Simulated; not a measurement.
# Si2Mg2La, a composed functional: a self-consistent calculation at fixed positions

Program: an electronic-structure code (development build), plane waves with its own PAW datasets. The cell is a known structure type with other elements put in, then strained and with its atoms displaced. It was generated, and needn't be a real material.

## Input

Lengths are in Å, energies in eV and positions fractional. Keys for the starting density, mixing and convergence are left out.

```yaml
crystal:
  lattice:
    - [2.14189, 3.699761, 0.006369]
    - [-2.124984, 3.69, 0.008682]
    - [-0.003774, 0.014182, 6.969253]
  atoms:
    - { symbol: Si, position: [0.348788, 0.374501, 0.245909] }
    - { symbol: Si, position: [0.576064, 0.704002, 0.806078] }
    - { symbol: Mg, position: [0.487861, 0.264839, 0.690849] }
    - { symbol: Mg, position: [0.64538, 0.729118, 0.346327] }
    - { symbol: La, position: [0.01439, 0.967113, 0.973643] }
kpoints:
  mp_grid: { grid: [5, 5, 3], shift: [0.5, 0.0, 0.5] }
magnetization:
  spin_polarized: false
scf:
  occupations: { method: fermi_dirac, width: 0.0171 }
  lower_state_search: "off"
hamiltonian:
  pseudopotentials: { kind: paw }
  xc: { exchange: { rpbe: 0.53, pbe: 0.47 }, correlation: pbesol }
basis:
  ecutwfc: 420
```

## Result

- Free energy: -11397.7699 eV per cell, -2279.5540 eV per atom (its zero depends on the PAW datasets)
- Energy extrapolated to zero smearing: -11397.7687 eV per cell
- Valence electrons: 39
- k-points at the start of the run: 38
- Spin: not polarised

Electrons near each atom are the smooth valence density's integral over a sphere (radii in Å: Si 1.40, Mg 1.40, La 1.40). The spheres may overlap, only waves up to 11 Å⁻¹ are summed, and the values aren't ionic charges.

| Atom | Electrons |
|---|---|
| Si 1 | 3.32 |
| Si 2 | 3.81 |
| Mg 3 | 9.34 |
| Mg 4 | 9.07 |
| La 5 | 8.56 |

Long-wave Fourier components of the smooth valence density, as its integral over the cell times exp(-iG·r), in electrons:

| h k l | d, Å | Re | Im |
|---|---|---|---|
| 0 0 1 | 6.969 | 1.49 | 2.26 |
| 1 0 0 | 3.702 | -9.72 | 4.35 |
| 1 1 0 | 3.695 | -0.45 | 2.84 |
| 0 1 0 | 3.688 | 1.86 | 1.60 |
| 0 0 2 | 3.485 | -6.37 | 4.66 |
| 1 0 1 | 3.271 | 12.9 | -6.10 |
| 1 1 1 | 3.270 | -1.18 | 5.51 |
| 1 0 -1 | 3.268 | 5.57 | -0.48 |
| 0 1 1 | 3.264 | 15.4 | 1.42 |
| 1 1 -1 | 3.259 | 15.8 | -4.74 |
| 0 1 -1 | 3.256 | -5.34 | -1.57 |
| 1 1 2 | 2.540 | 13.5 | -6.45 |
| 1 0 2 | 2.539 | 4.42 | -0.28 |
| 0 1 2 | 2.537 | -7.06 | 3.49 |

This state isn't known to be the ground state.
